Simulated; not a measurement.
# S2CrK, r2SCAN with spin-orbit coupling: a self-consistent calculation at fixed positions

Program: an electronic-structure code (development build), plane waves with its own PAW datasets. The cell is a known structure type with other elements put in, then strained and with its atoms displaced. It was generated, and needn't be a real material.

## Input

Lengths are in Å, energies in eV and positions fractional. Keys for the starting density, mixing and convergence are left out.

```yaml
crystal:
  lattice:
    - [0.003871, 3.654971, 0.016278]
    - [3.186983, -1.824133, 0.004208]
    - [-1.087234, 1.794713, -6.960162]
  atoms:
    - { symbol: S, position: [0.776976, 0.796899, 0.143137] }
    - { symbol: S, position: [0.243939, 0.27497, 0.806371] }
    - { symbol: Cr, position: [0.558382, 0.047106, 0.023355], spin: 3, spin_axis: [-0.14956, 0.24688, -0.95744] }
    - { symbol: K, position: [0.064733, 0.607968, 0.489656] }
kpoints:
  mp_grid: { grid: [6, 6, 3], shift: [0.5, 0.5, 0.0] }
magnetization:
  noncollinear: true
  spin_orbit: true
scf:
  occupations: { method: fermi_dirac, width: 0.0978 }
hamiltonian:
  pseudopotentials: { kind: paw_fr }
  xc: r2scan
basis:
  ecutwfc: 500
```

## Result

- Free energy: -6737.7730 eV per cell, -1684.4432 eV per atom (its zero depends on the PAW datasets)
- Energy extrapolated to zero smearing: -6737.7721 eV per cell
- Valence electrons: 35
- k-points at the start of the run: 108
- Spin: spinor wavefunctions
- Total spin moment of the cell: about (-0.5, 0.7, -2.9) μB

Electrons near each atom are the smooth valence density's integral over a sphere (radii in Å: S 1.32, Cr 1.40, K 1.40). The spheres may overlap, only waves up to 11 Å⁻¹ are summed, and the values aren't ionic charges. The spin moments are the program's own, under a smooth weight round each atom that overlaps its neighbours', so an atom can show some of a neighbour's spin and they needn't add up to the total.

| Atom | Electrons | Spin moment (x, y, z), μB |
|---|---|---|
| S 1 | 5.84 | -0.03, 0.04, -0.17 |
| S 2 | 5.35 | 0.01, -0.01, 0.04 |
| Cr 3 | 13.69 | -0.40, 0.65, -2.52 |
| K 4 | 7.89 | 0.00, 0.00, 0.00 |

Long-wave Fourier components of the smooth valence density, as the integral over the cell of the density times exp(-iG·r), in electrons:

| h k l | d, Å | Re | Im |
|---|---|---|---|
| 0 0 1 | 6.964 | 9.92 | -1.49 |
| 0 0 2 | 3.482 | 11.9 | -3.30 |
| 0 1 0 | 3.149 | 5.54 | 0.43 |
| 1 0 0 | 3.143 | -3.55 | 1.35 |
| 1 -1 1 | 3.131 | -1.86 | 4.65 |
| 0 1 -1 | 3.056 | 8.85 | -3.11 |
| 1 -1 0 | 3.035 | -8.93 | 0.26 |
| 1 0 1 | 3.027 | -7.98 | 6.85 |
| 1 0 -1 | 2.726 | -16.2 | 4.84 |
| 0 1 1 | 2.712 | 15.6 | -6.65 |
| 1 -1 2 | 2.704 | -14.4 | 0.18 |
| 0 1 -2 | 2.544 | 2.51 | 4.81 |
| 1 -1 -1 | 2.529 | -2.26 | 0.31 |
| 1 0 2 | 2.513 | 0.38 | 4.68 |

This state isn't known to be the ground state.
